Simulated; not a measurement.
# Gd2Ga4, LDA with spin-orbit coupling: a self-consistent calculation at fixed positions

Program: an electronic-structure code (development build), plane waves with its own PAW datasets. The cell is strained, with displaced atoms. It was generated, and needn't be a real material.

## Input

Lengths are in Å, energies in eV and positions fractional. Keys for the starting density, mixing and convergence are left out.

```yaml
crystal:
  lattice:
    - [4.221111, -0.021305, -0.030183]
    - [-2.158575, 3.661016, 4.181744]
    - [2.099438, -3.665362, 4.155403]
  atoms:
    - { symbol: Gd, position: [0.025678, 0.991079, 0.0189], spin: 7, spin_axis: [0.35431, -0.61859, 0.70129] }
    - { symbol: Gd, position: [0.038733, 0.490576, 0.526812], spin: -7, spin_axis: [0.35431, -0.61859, 0.70129] }
    - { symbol: Ga, position: [0.347636, 0.080474, 0.445703] }
    - { symbol: Ga, position: [0.337703, 0.589636, 0.903994] }
    - { symbol: Ga, position: [0.653049, 0.417873, 0.077721] }
    - { symbol: Ga, position: [0.652793, 0.922754, 0.586083] }
kpoints:
  mp_grid: { grid: [5, 4, 4], shift: [0.5, 0.5, 0.0] }
magnetization:
  noncollinear: true
  spin_orbit: true
scf:
  occupations: { method: fermi_dirac, width: 0.0502 }
hamiltonian:
  pseudopotentials: { kind: paw_fr }
  xc: lda
basis:
  ecutwfc: 420
```

## Result

- Free energy: -33105.0590 eV per cell, -5517.5098 eV per atom (its zero depends on the PAW datasets)
- Energy extrapolated to zero smearing: -33105.0442 eV per cell
- Valence electrons: 88
- k-points at the start of the run: 80
- Spin: spinor wavefunctions
- Total spin moment of the cell: about (0.0, 0.0, 0.0) μB

Electrons near each atom are the smooth valence density's integral over a sphere (radii in Å: Gd 1.40, Ga 1.40). The spheres may overlap, only waves up to 11 Å⁻¹ are summed, and the values aren't ionic charges. The spin moments are the program's own, under a smooth weight round each atom that overlaps its neighbours', so an atom can show some of a neighbour's spin and they needn't add up to the total.

| Atom | Electrons | Spin moment (x, y, z), μB |
|---|---|---|
| Gd 1 | 15.68 | 0.60, -1.07, -6.50 |
| Gd 2 | 15.71 | -0.60, 1.07, 6.49 |
| Ga 3 | 12.36 | 0.00, 0.00, 0.00 |
| Ga 4 | 12.36 | 0.00, 0.00, 0.00 |
| Ga 5 | 12.30 | 0.00, 0.00, 0.00 |
| Ga 6 | 12.48 | 0.00, 0.00, 0.00 |

Long-wave Fourier components of the smooth valence density, as its integral over the cell times exp(-iG·r), in electrons:

| h k l | d, Å | Re | Im |
|---|---|---|---|
| 0 0 1 | 5.497 | -0.97 | 3.95 |
| 0 1 0 | 5.491 | 0.50 | 0.21 |
| 0 1 1 | 4.168 | -16.0 | -0.66 |
| 1 -1 0 | 3.787 | -1.30 | 1.04 |
| 1 0 1 | 3.744 | 3.32 | 1.12 |
| 1 -1 1 | 3.671 | 6.04 | -10.0 |
| 0 1 -1 | 3.652 | 2.33 | 4.52 |
| 1 0 0 | 3.639 | 0.92 | -5.16 |
| 1 -2 0 | 2.771 | 33.1 | -5.25 |
| 1 -1 -1 | 2.759 | 37.8 | -1.27 |
| 0 0 2 | 2.749 | 37.0 | -6.66 |
| 0 2 0 | 2.745 | 36.6 | 1.61 |
| 1 0 2 | 2.739 | 29.6 | -8.60 |
| 1 1 1 | 2.724 | 38.0 | -5.95 |

This state isn't known to be the ground state.
